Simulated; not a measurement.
# Zr4B2Se2, LDA: a self-consistent calculation at fixed positions

Program: an electronic-structure code (development build), plane waves with its own PAW datasets. The cell is a known structure type with other elements put in, at an estimated volume. It was generated, and needn't be a real material.

## Input

Lengths are in Å, energies in eV and positions fractional. Keys for the starting density, mixing and convergence are left out.

```yaml
crystal:
  lattice:
    - [1.759776, 3.04802, 0.0]
    - [-1.759776, 3.04802, 0.0]
    - [0.0, 0.0, 12.550585]
  atoms:
    - { symbol: Zr, position: [0.33333, 0.33334, 0.099] }
    - { symbol: Zr, position: [0.66666, 0.66667, 0.599] }
    - { symbol: Zr, position: [0.33333, 0.33334, 0.401] }
    - { symbol: Zr, position: [0.66667, 0.66667, 0.901] }
    - { symbol: B, position: [0.0, 0.0, 0.0] }
    - { symbol: B, position: [0.0, 0.0, 0.5] }
    - { symbol: Se, position: [0.66667, 0.66666, 0.25] }
    - { symbol: Se, position: [0.33334, 0.33333, 0.75] }
kpoints:
  mp_grid: { grid: [6, 6, 2], shift: [0.0, 0.0, 0.5] }
magnetization:
  spin_polarized: false
scf:
  occupations: { method: fermi_dirac, width: 0.0181 }
  lower_state_search: "off"
hamiltonian:
  pseudopotentials: { kind: paw }
  xc: lda
basis:
  ecutwfc: 420
```

## Result

- Free energy: -27385.1165 eV per cell, -3423.1396 eV per atom (its zero depends on the PAW datasets)
- Energy extrapolated to zero smearing: -27385.1138 eV per cell
- Valence electrons: 86
- k-points at the start of the run: 7
- Spin: not polarised

Electrons near each atom are the smooth valence density's integral over a sphere (radii in Å: Zr 1.40, B 1.15, Se 1.40). The spheres may overlap, only waves up to 11 Å⁻¹ are summed, and the values aren't ionic charges.

| Atom | Electrons |
|---|---|
| Zr 1 | 10.17 |
| Zr 2 | 10.17 |
| Zr 3 | 10.17 |
| Zr 4 | 10.17 |
| B 5 | 3.01 |
| B 6 | 3.01 |
| Se 7 | 15.28 |
| Se 8 | 15.28 |

Long-wave Fourier components of the smooth valence density, as its integral over the cell times exp(-iG·r), in electrons:

| h k l | d, Å | Re | Im |
|---|---|---|---|
| 0 0 2 | 6.275 | -10.8 | 0.00 |
| 0 0 4 | 3.138 | 6.06 | 0.00 |
| 0 1 0 | 3.048 | -20.0 | 0.00 |
| 1 0 0 | 3.048 | -20.0 | 0.00 |
| 1 1 0 | 3.048 | -20.0 | 0.00 |
| 0 1 1 | 2.962 | 6.97 | 0.00 |
| 0 1 -1 | 2.962 | -6.97 | 0.00 |
| 1 0 1 | 2.962 | 6.97 | 0.00 |
| 1 0 -1 | 2.962 | -6.97 | 0.00 |
| 1 1 1 | 2.962 | -6.97 | 0.00 |
| 1 1 -1 | 2.962 | 6.97 | 0.00 |
| 0 1 2 | 2.742 | 9.35 | 0.00 |
| 0 1 -2 | 2.742 | 9.35 | 0.00 |
| 1 0 2 | 2.742 | 9.35 | 0.00 |

This state isn't known to be the ground state.
